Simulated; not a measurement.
# Ba2Si2Zn2, a composed functional: a self-consistent calculation at fixed positions

Program: an electronic-structure code (development build), plane waves with its own PAW datasets. The cell is strained, with displaced atoms. It was generated, and needn't be a real material.

## Input

Lengths are in Å, energies in eV and positions fractional. Keys for the starting density, mixing and convergence are left out.

```yaml
crystal:
  lattice:
    - [2.215404, 3.840375, -0.001158]
    - [-2.225838, 3.846399, -0.006375]
    - [0.011514, -0.0096, 9.790784]
  atoms:
    - { symbol: Ba, position: [0.003898, 0.008024, 0.002892] }
    - { symbol: Ba, position: [0.984835, 0.008616, 0.498805] }
    - { symbol: Si, position: [0.343224, 0.331377, 0.249377] }
    - { symbol: Si, position: [0.654914, 0.669445, 0.74916] }
    - { symbol: Zn, position: [0.336628, 0.332607, 0.750887] }
    - { symbol: Zn, position: [0.675624, 0.662268, 0.255281] }
kpoints:
  mp_grid: { grid: [5, 5, 2], shift: [0.0, 0.5, 0.0] }
magnetization:
  spin_polarized: false
scf:
  occupations: { method: cold, width: 0.0176 }
  lower_state_search: "off"
hamiltonian:
  pseudopotentials: { kind: paw }
  xc: { exchange: r2scan, correlation: pbe }
basis:
  ecutwfc: 500
```

## Result

- Free energy: -19858.9856 eV per cell, -3309.8309 eV per atom (its zero depends on the PAW datasets)
- Energy extrapolated to zero smearing: -19858.9856 eV per cell
- Valence electrons: 52
- k-points at the start of the run: 26
- Spin: not polarised

Electrons near each atom are the smooth valence density's integral over a sphere (radii in Å: Ba 1.40, Si 1.40, Zn 1.40). The spheres may overlap, only waves up to 11 Å⁻¹ are summed, and the values aren't ionic charges.

| Atom | Electrons |
|---|---|
| Ba 1 | 7.35 |
| Ba 2 | 7.35 |
| Si 3 | 3.23 |
| Si 4 | 3.21 |
| Zn 5 | 11.26 |
| Zn 6 | 11.27 |

Long-wave Fourier components of the smooth valence density, as the integral over the cell of the density times exp(-iG·r), in electrons:

| h k l | d, Å | Re | Im |
|---|---|---|---|
| 0 0 1 | 9.791 | -0.33 | -0.21 |
| 0 0 2 | 4.895 | -13.4 | 0.62 |
| 0 1 0 | 3.850 | -1.71 | -0.67 |
| 1 1 0 | 3.843 | -1.50 | 0.04 |
| 1 0 0 | 3.841 | -1.53 | 0.69 |
| 0 1 -1 | 3.587 | -12.7 | -0.46 |
| 1 1 -1 | 3.580 | 12.9 | -0.45 |
| 0 1 1 | 3.579 | 12.9 | -0.16 |
| 1 0 1 | 3.577 | 13.3 | -1.63 |
| 1 1 1 | 3.575 | -12.7 | 0.05 |
| 1 0 -1 | 3.574 | -13.1 | -0.12 |
| 0 0 3 | 3.264 | 0.73 | -0.34 |
| 0 1 -2 | 3.031 | 17.1 | 0.20 |
| 1 1 -2 | 3.026 | 16.1 | 0.08 |

This state isn't known to be the ground state.
